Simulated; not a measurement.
# MnCo, PBEsol: a self-consistent calculation at fixed positions

Program: an electronic-structure code (development build), plane waves with its own PAW datasets. The cell is a known structure type with other elements put in, at an estimated volume. It was generated, and needn't be a real material.

## Input

Lengths are in Å, energies in eV and positions fractional. Keys for the starting density, mixing and convergence are left out.

```yaml
crystal:
  lattice:
    - [2.83235051, 0.0, 0.0]
    - [0.0, 2.83235051, 0.0]
    - [0.0, 0.0, 2.83235051]
  atoms:
    - { symbol: Mn, position: [0.0, 0.0, 0.0], spin: 2.66, spin_axis: [0.94308, 0.33135, -0.02849] }
    - { symbol: Co, position: [0.5, 0.5, 0.5], spin: 1.77, spin_axis: [0.8684, -0.49586, 0.00297] }
kpoints:
  mp_grid: { grid: [6, 6, 6], shift: [0.0, 0.0, 0.0] }
magnetization:
  noncollinear: true
  spin_orbit: false
scf:
  occupations: { method: gaussian, width: 0.1476 }
hamiltonian:
  pseudopotentials: { kind: paw }
  xc: pbesol
basis:
  ecutwfc: 420
```

## Result

The moments were held by a constraint that the input above leaves out: spin_locking {"lock_directions": true}.

- Free energy: -8961.5893 eV per cell, -4480.7947 eV per atom (its zero depends on the PAW datasets)
- Energy extrapolated to zero smearing: -8961.5810 eV per cell
- Valence electrons: 32
- k-points at the start of the run: 20
- Spin: spinor wavefunctions
- Total spin moment of the cell: about (3.9, 0.3, -0.1) μB

Electrons near each atom are the smooth valence density's integral over a sphere (radii in Å: Mn 1.40, Co 1.39). The spheres may overlap, only waves up to 11 Å⁻¹ are summed, and the values aren't ionic charges. The spin moments are the program's own, under a smooth weight round each atom that overlaps its neighbours', so an atom can show some of a neighbour's spin and they needn't add up to the total.

| Atom | Electrons | Spin moment (x, y, z), μB |
|---|---|---|
| Mn 1 | 14.88 | 2.56, 0.88, -0.08 |
| Co 2 | 16.99 | 1.21, -0.58, 0.00 |

Long-wave Fourier components of the smooth valence density, as its integral over the cell times exp(-iG·r), in electrons:

| h k l | d, Å | Re | Im |
|---|---|---|---|
| 0 0 1 | 2.832 | -2.20 | 0.00 |
| 0 1 0 | 2.832 | -2.20 | 0.00 |
| 1 0 0 | 2.832 | -2.20 | 0.00 |
| 0 1 1 | 2.003 | 17.0 | 0.00 |
| 0 1 -1 | 2.003 | 17.0 | 0.00 |
| 1 0 1 | 2.003 | 17.0 | 0.00 |
| 1 0 -1 | 2.003 | 17.0 | 0.00 |
| 1 1 0 | 2.003 | 17.0 | 0.00 |
| 1 -1 0 | 2.003 | 17.0 | 0.00 |
| 1 1 1 | 1.635 | -1.92 | 0.00 |
| 1 1 -1 | 1.635 | -1.92 | 0.00 |
| 1 -1 1 | 1.635 | -1.92 | 0.00 |
| 1 -1 -1 | 1.635 | -1.92 | 0.00 |
| 0 0 2 | 1.416 | 11.2 | 0.00 |
